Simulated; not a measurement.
# PClPb2, PBE: a self-consistent calculation at fixed positions

Program: an electronic-structure code (development build), plane waves with its own PAW datasets. The cell is a known structure type with other elements put in, then strained and with its atoms displaced. It was generated, and needn't be a real material.

## Input

Lengths are in Å, energies in eV and positions fractional. Keys for the starting density, mixing and convergence are left out.

```yaml
crystal:
  lattice:
    - [2.190745, 3.755901, -0.001909]
    - [-2.171536, 3.744811, 0.020195]
    - [-2.21407, 1.261828, 7.08888]
  atoms:
    - { symbol: P, position: [0.517496, 0.985878, 0.491418] }
    - { symbol: Cl, position: [0.972606, 0.987809, 0.001238] }
    - { symbol: Pb, position: [0.240272, 0.471862, 0.749311] }
    - { symbol: Pb, position: [0.775823, 0.532384, 0.251005] }
kpoints:
  mp_grid: { grid: [5, 5, 3], shift: [0.0, 0.5, 0.0] }
magnetization:
  spin_polarized: false
scf:
  occupations: { method: fermi_dirac }
  lower_state_search: "off"
hamiltonian:
  pseudopotentials: { kind: paw }
  xc: pbe
basis:
  ecutwfc: 420
```

## Result

- Free energy: -25649.2419 eV per cell, -6412.3105 eV per atom (its zero depends on the PAW datasets)
- Energy extrapolated to zero smearing: -25649.2391 eV per cell
- Valence electrons: 40
- k-points at the start of the run: 38
- Spin: not polarised

Electrons near each atom are the smooth valence density's integral over a sphere (radii in Å: P 1.39, Cl 1.28, Pb 1.40). The spheres may overlap, only waves up to 11 Å⁻¹ are summed, and the values aren't ionic charges.

| Atom | Electrons |
|---|---|
| P 1 | 4.23 |
| Cl 2 | 6.21 |
| Pb 3 | 11.82 |
| Pb 4 | 11.86 |

Long-wave Fourier components of the smooth valence density, as its integral over the cell times exp(-iG·r), in electrons:

| h k l | d, Å | Re | Im |
|---|---|---|---|
| 0 0 1 | 7.074 | 1.76 | -0.29 |
| 1 0 0 | 3.717 | 3.78 | 0.98 |
| 0 1 1 | 3.712 | 5.31 | -0.12 |
| 1 1 0 | 3.690 | -3.53 | 1.47 |
| 1 0 -1 | 3.567 | -10.6 | 1.23 |
| 1 1 1 | 3.541 | -9.87 | 2.16 |
| 0 0 2 | 3.537 | -10.6 | 0.22 |
| 0 1 0 | 3.534 | -10.3 | 0.77 |
| 0 1 2 | 3.086 | 20.5 | 0.39 |
| 1 0 1 | 3.069 | 20.6 | -0.28 |
| 1 1 -1 | 3.055 | 19.8 | -0.11 |
| 1 0 -2 | 2.832 | 0.23 | 0.99 |
| 1 1 2 | 2.817 | 5.85 | 0.33 |
| 0 1 -1 | 2.800 | -0.90 | 0.23 |

This state isn't known to be the ground state.
